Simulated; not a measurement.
# NaSn2As2Ge, r2SCAN: a self-consistent calculation at fixed positions

Program: an electronic-structure code (development build), plane waves with its own PAW datasets. The cell is a crystal's, with a point defect. It was generated, and needn't be a real material.

## Input

Lengths are in Å, energies in eV and positions fractional. Keys for the starting density, mixing and convergence are left out.

```yaml
crystal:
  lattice:
    - [4.268695, 0.017259, -0.078941]
    - [-2.119401, 3.704099, -0.04619]
    - [-2.310532, 1.001943, 9.690254]
  atoms:
    - { symbol: Na, position: [0.007692, 0.000383, 0.004783] }
    - { symbol: Sn, position: [0.207522, 0.787204, 0.631184] }
    - { symbol: Sn, position: [0.791014, 0.215762, 0.368415] }
    - { symbol: As, position: [0.398913, 0.591614, 0.224926] }
    - { symbol: As, position: [0.591889, 0.412644, 0.776759] }
    - { symbol: Ge, position: [0.460772, 0.455936, 0.526747] }
kpoints:
  mp_grid: { grid: [5, 5, 2], shift: [0.5, 0.5, 0.5] }
magnetization:
  spin_polarized: false
scf:
  occupations: { method: fermi_dirac, width: 0.0248 }
  lower_state_search: "off"
hamiltonian:
  pseudopotentials: { kind: paw }
  xc: r2scan
basis:
  ecutwfc: 500
```

## Result

- Free energy: -27596.6833 eV per cell, -4599.4472 eV per atom (its zero depends on the PAW datasets)
- Energy extrapolated to zero smearing: -27596.6796 eV per cell
- Valence electrons: 81
- k-points at the start of the run: 25
- Spin: not polarised

Electrons near each atom are the smooth valence density's integral over a sphere (radii in Å: Na 1.40, Sn 1.40, As 1.40, Ge 1.40). The spheres may overlap, only waves up to 11 Å⁻¹ are summed, and the values aren't ionic charges.

| Atom | Electrons |
|---|---|
| Na 1 | 8.15 |
| Sn 2 | 12.33 |
| Sn 3 | 12.18 |
| As 4 | 13.98 |
| As 5 | 14.10 |
| Ge 6 | 13.23 |

Long-wave Fourier components of the smooth valence density, as its integral over the cell times exp(-iG·r), in electrons:

| h k l | d, Å | Re | Im |
|---|---|---|---|
| 0 0 1 | 9.667 | -17.7 | 1.91 |
| 0 0 2 | 4.833 | -6.84 | -4.12 |
| 0 1 0 | 3.701 | -18.3 | -2.71 |
| 1 -1 -1 | 3.662 | -17.8 | -2.41 |
| 1 0 0 | 3.654 | -17.0 | -3.51 |
| 1 0 -1 | 3.642 | 9.88 | 4.42 |
| 1 -1 0 | 3.566 | 9.93 | -0.48 |
| 0 1 1 | 3.555 | 10.2 | 0.92 |
| 0 1 -1 | 3.366 | 11.9 | 4.64 |
| 1 -1 -2 | 3.299 | 11.8 | 2.49 |
| 1 0 1 | 3.231 | 11.4 | -0.04 |
| 0 0 3 | 3.222 | 1.43 | 4.45 |
| 1 0 -2 | 3.206 | 34.8 | -4.62 |
| 1 -1 1 | 3.099 | 32.8 | 2.41 |

This state isn't known to be the ground state.
